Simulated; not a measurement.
# F6KAgCs2, r2SCAN: a self-consistent calculation at fixed positions

Program: an electronic-structure code (development build), plane waves with its own PAW datasets. The cell matches entry 1509285 of the Crystallography Open Database, at 0.989 times its volume per atom.

## Input

Lengths are in Å, energies in eV and positions fractional. Keys for the starting density, mixing and convergence are left out.

```yaml
crystal:
  lattice:
    - [0.0, 4.570818, 4.570818]
    - [4.570818, 0.0, 4.570818]
    - [4.570818, 4.570818, 0.0]
  atoms:
    - { symbol: F, position: [0.77, 0.23, 0.23] }
    - { symbol: F, position: [0.23, 0.77, 0.23] }
    - { symbol: F, position: [0.23, 0.77, 0.77] }
    - { symbol: F, position: [0.77, 0.23, 0.77] }
    - { symbol: F, position: [0.23, 0.23, 0.77] }
    - { symbol: F, position: [0.77, 0.77, 0.23] }
    - { symbol: K, position: [0.5, 0.5, 0.5] }
    - { symbol: Ag, position: [0.0, 0.0, 0.0] }
    - { symbol: Cs, position: [0.25, 0.25, 0.25] }
    - { symbol: Cs, position: [0.75, 0.75, 0.75] }
kpoints:
  mp_grid: { grid: [4, 4, 4], shift: [0.0, 0.0, 0.0] }
magnetization:
  spin_polarized: false
scf:
  occupations: { method: fermi_dirac, width: 0.0996 }
  lower_state_search: "off"
hamiltonian:
  pseudopotentials: { kind: paw }
  xc: r2scan
basis:
  ecutwfc: 500
```

## Result

- Free energy: -25382.5821 eV per cell, -2538.2582 eV per atom (its zero depends on the PAW datasets)
- Energy extrapolated to zero smearing: -25382.4526 eV per cell
- Valence electrons: 88
- k-points at the start of the run: 8
- Spin: not polarised

Electrons near each atom are the smooth valence density's integral over a sphere (radii in Å: F 0.96, K 1.40, Ag 1.40, Cs 1.40). The spheres may overlap, only waves up to 11 Å⁻¹ are summed, and the values aren't ionic charges.

| Atom | Electrons |
|---|---|
| F 1 | 6.68 |
| F 2 | 6.68 |
| F 3 | 6.68 |
| F 4 | 6.68 |
| F 5 | 6.68 |
| F 6 | 6.68 |
| K 7 | 7.94 |
| Ag 8 | 18.05 |
| Cs 9 | 6.68 |
| Cs 10 | 6.68 |

Long-wave Fourier components of the smooth valence density, as its integral over the cell times exp(-iG·r), in electrons:

| h k l | d, Å | Re | Im |
|---|---|---|---|
| 0 1 0 | 5.278 | 13.9 | 0.00 |
| 1 0 0 | 5.278 | 13.9 | 0.00 |
| 0 0 1 | 5.278 | 13.9 | 0.00 |
| 1 1 1 | 5.278 | 13.9 | 0.00 |
| 0 1 1 | 4.571 | 24.6 | 0.00 |
| 1 0 1 | 4.571 | 24.6 | 0.00 |
| 1 1 0 | 4.571 | 24.6 | 0.00 |
| 1 -1 0 | 3.232 | 14.6 | 0.00 |
| 0 1 -1 | 3.232 | 14.6 | 0.00 |
| 1 0 -1 | 3.232 | 14.6 | 0.00 |
| 1 2 1 | 3.232 | 14.6 | 0.00 |
| 2 1 1 | 3.232 | 14.6 | 0.00 |
| 1 1 2 | 3.232 | 14.6 | 0.00 |
| 0 2 1 | 2.756 | 5.76 | 0.00 |

This state isn't known to be the ground state.
